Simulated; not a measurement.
# Pb4As2O6Cl4, r2SCAN: a self-consistent calculation at fixed positions

Program: an electronic-structure code (development build), plane waves with its own PAW datasets. The cell is a known structure type with other elements put in, at an estimated volume, with no exact symmetry. It was generated, and needn't be a real material.

## Input

Lengths are in Å, energies in eV and positions fractional. Keys for the starting density, mixing and convergence are left out.

```yaml
crystal:
  lattice:
    - [6.40080248, 0.08187462, 0.02561119]
    - [0.07057048, 5.54521737, 0.03203007]
    - [-0.0746216, 0.05244144, 9.42885981]
  atoms:
    - { symbol: Pb, position: [0.277615, 0.259639, 0.443196] }
    - { symbol: Pb, position: [0.720836, 0.724077, 0.557331] }
    - { symbol: Pb, position: [0.534532, 0.239325, 0.837114] }
    - { symbol: Pb, position: [0.46237, 0.757002, 0.17137] }
    - { symbol: As, position: [0.778931, 0.244078, 0.315982] }
    - { symbol: As, position: [0.2124, 0.735262, 0.684861] }
    - { symbol: O, position: [0.73428, 0.247922, 0.126612] }
    - { symbol: O, position: [0.25834, 0.74941, 0.876927] }
    - { symbol: O, position: [0.599238, 0.005259, 0.352452] }
    - { symbol: O, position: [0.396481, 0.519174, 0.647549] }
    - { symbol: O, position: [0.388993, 0.99929, 0.644433] }
    - { symbol: O, position: [0.592867, 0.487902, 0.356151] }
    - { symbol: Cl, position: [0.242395, 0.236273, 0.090267] }
    - { symbol: Cl, position: [0.779733, 0.751114, 0.902482] }
    - { symbol: Cl, position: [0.886735, 0.23926, 0.667319] }
    - { symbol: Cl, position: [0.118077, 0.749218, 0.332707] }
kpoints:
  mp_grid: { grid: [3, 3, 2], shift: [0.0, 0.5, 0.0] }
magnetization:
  spin_polarized: false
scf:
  occupations: { method: gaussian, width: 0.2549 }
  lower_state_search: "off"
hamiltonian:
  pseudopotentials: { kind: paw }
  xc: r2scan
basis:
  ecutwfc: 500
```

## Result

- Free energy: -65160.0848 eV per cell, -4072.5053 eV per atom (its zero depends on the PAW datasets)
- Energy extrapolated to zero smearing: -65159.9426 eV per cell
- Valence electrons: 150
- k-points at the start of the run: 10
- Spin: not polarised

Electrons near each atom are the smooth valence density's integral over a sphere (radii in Å: Pb 1.40, As 1.40, O 0.95, Cl 1.28). The spheres may overlap, only waves up to 11 Å⁻¹ are summed, and the values aren't ionic charges.

| Atom | Electrons |
|---|---|
| Pb 1 | 11.76 |
| Pb 2 | 11.76 |
| Pb 3 | 11.72 |
| Pb 4 | 11.77 |
| As 5 | 14.98 |
| As 6 | 15.06 |
| O 7 | 5.53 |
| O 8 | 5.50 |
| O 9 | 5.71 |
| O 10 | 5.79 |
| O 11 | 5.64 |
| O 12 | 5.71 |
| Cl 13 | 6.11 |
| Cl 14 | 6.09 |
| Cl 15 | 6.21 |
| Cl 16 | 6.22 |

Long-wave Fourier components of the smooth valence density, as its integral over the cell times exp(-iG·r), in electrons:

| h k l | d, Å | Re | Im |
|---|---|---|---|
| 0 0 1 | 9.429 | -24.0 | -0.09 |
| 1 0 0 | 6.399 | -29.9 | -0.99 |
| 0 1 0 | 5.544 | -0.90 | -0.04 |
| 1 0 -1 | 5.305 | -18.3 | -1.89 |
| 1 0 1 | 5.285 | 14.5 | 1.99 |
| 0 1 1 | 4.803 | -13.9 | -2.04 |
| 0 1 -1 | 4.755 | 20.4 | 1.34 |
| 0 0 2 | 4.714 | -18.2 | 0.73 |
| 1 1 0 | 4.244 | 15.8 | 1.77 |
| 1 -1 0 | 4.138 | -16.4 | -0.89 |
| 1 1 1 | 3.879 | -7.00 | 0.42 |
| 1 1 -1 | 3.861 | 17.1 | 1.71 |
| 1 -1 -1 | 3.805 | -18.8 | -1.42 |
| 1 0 -2 | 3.803 | 17.0 | 0.31 |

This state isn't known to be the ground state.
